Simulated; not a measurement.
# Os2F4, a composed functional: a self-consistent calculation at fixed positions

Program: an electronic-structure code (development build), plane waves with its own PAW datasets. The cell is a known structure type with other elements put in, at an estimated volume. It was generated, and needn't be a real material.

## Input

Lengths are in Å, energies in eV and positions fractional. Keys for the starting density, mixing and convergence are left out.

```yaml
crystal:
  lattice:
    - [4.56637458, 0.0, 0.0]
    - [0.0, 5.27536017, 0.0]
    - [0.0, 0.0, 2.60826668]
  atoms:
    - { symbol: Os, position: [0.0, 0.0, 0.0] }
    - { symbol: Os, position: [0.5, 0.5, 0.5] }
    - { symbol: F, position: [0.1614, 0.3725, 0.0] }
    - { symbol: F, position: [0.8386, 0.6275, 0.0] }
    - { symbol: F, position: [0.6614, 0.1275, 0.5] }
    - { symbol: F, position: [0.3386, 0.8725, 0.5] }
kpoints:
  mp_grid: { grid: [4, 4, 7], shift: [0.5, 0.0, 0.5] }
magnetization:
  spin_polarized: false
scf:
  occupations: { method: gaussian, width: 0.2916 }
  lower_state_search: "off"
hamiltonian:
  pseudopotentials: { kind: paw }
  xc: { exchange: slater, correlation: lda }
basis:
  ecutwfc: 420
```

## Result

- Free energy: -25401.1566 eV per cell, -4233.5261 eV per atom (its zero depends on the PAW datasets)
- Energy extrapolated to zero smearing: -25401.0094 eV per cell
- Valence electrons: 60
- k-points at the start of the run: 24
- Spin: not polarised

Electrons near each atom are the smooth valence density's integral over a sphere (radii in Å: Os 1.40, F 0.96). The spheres may overlap, only waves up to 11 Å⁻¹ are summed, and the values aren't ionic charges.

| Atom | Electrons |
|---|---|
| Os 1 | 15.00 |
| Os 2 | 15.00 |
| F 3 | 6.73 |
| F 4 | 6.73 |
| F 5 | 6.73 |
| F 6 | 6.73 |

Long-wave Fourier components of the smooth valence density, as its integral over the cell times exp(-iG·r), in electrons:

| h k l | d, Å | Re | Im |
|---|---|---|---|
| 1 1 0 | 3.453 | 12.2 | 0.00 |
| 1 -1 0 | 3.453 | 12.2 | 0.00 |
| 0 2 0 | 2.638 | 15.2 | 0.00 |
| 0 1 1 | 2.338 | 0.61 | 0.00 |
| 0 1 -1 | 2.338 | 0.61 | 0.00 |
| 1 2 0 | 2.284 | 14.9 | 0.00 |
| 1 -2 0 | 2.284 | -14.9 | 0.00 |
| 2 0 0 | 2.283 | 5.40 | 0.00 |
| 1 0 1 | 2.265 | 22.0 | 0.00 |
| 1 0 -1 | 2.265 | 22.0 | 0.00 |
| 2 1 0 | 2.095 | -10.7 | 0.00 |
| 2 -1 0 | 2.095 | 10.7 | 0.00 |
| 1 1 1 | 2.081 | -9.98 | 0.00 |
| 1 1 -1 | 2.081 | -9.98 | 0.00 |

This state isn't known to be the ground state.
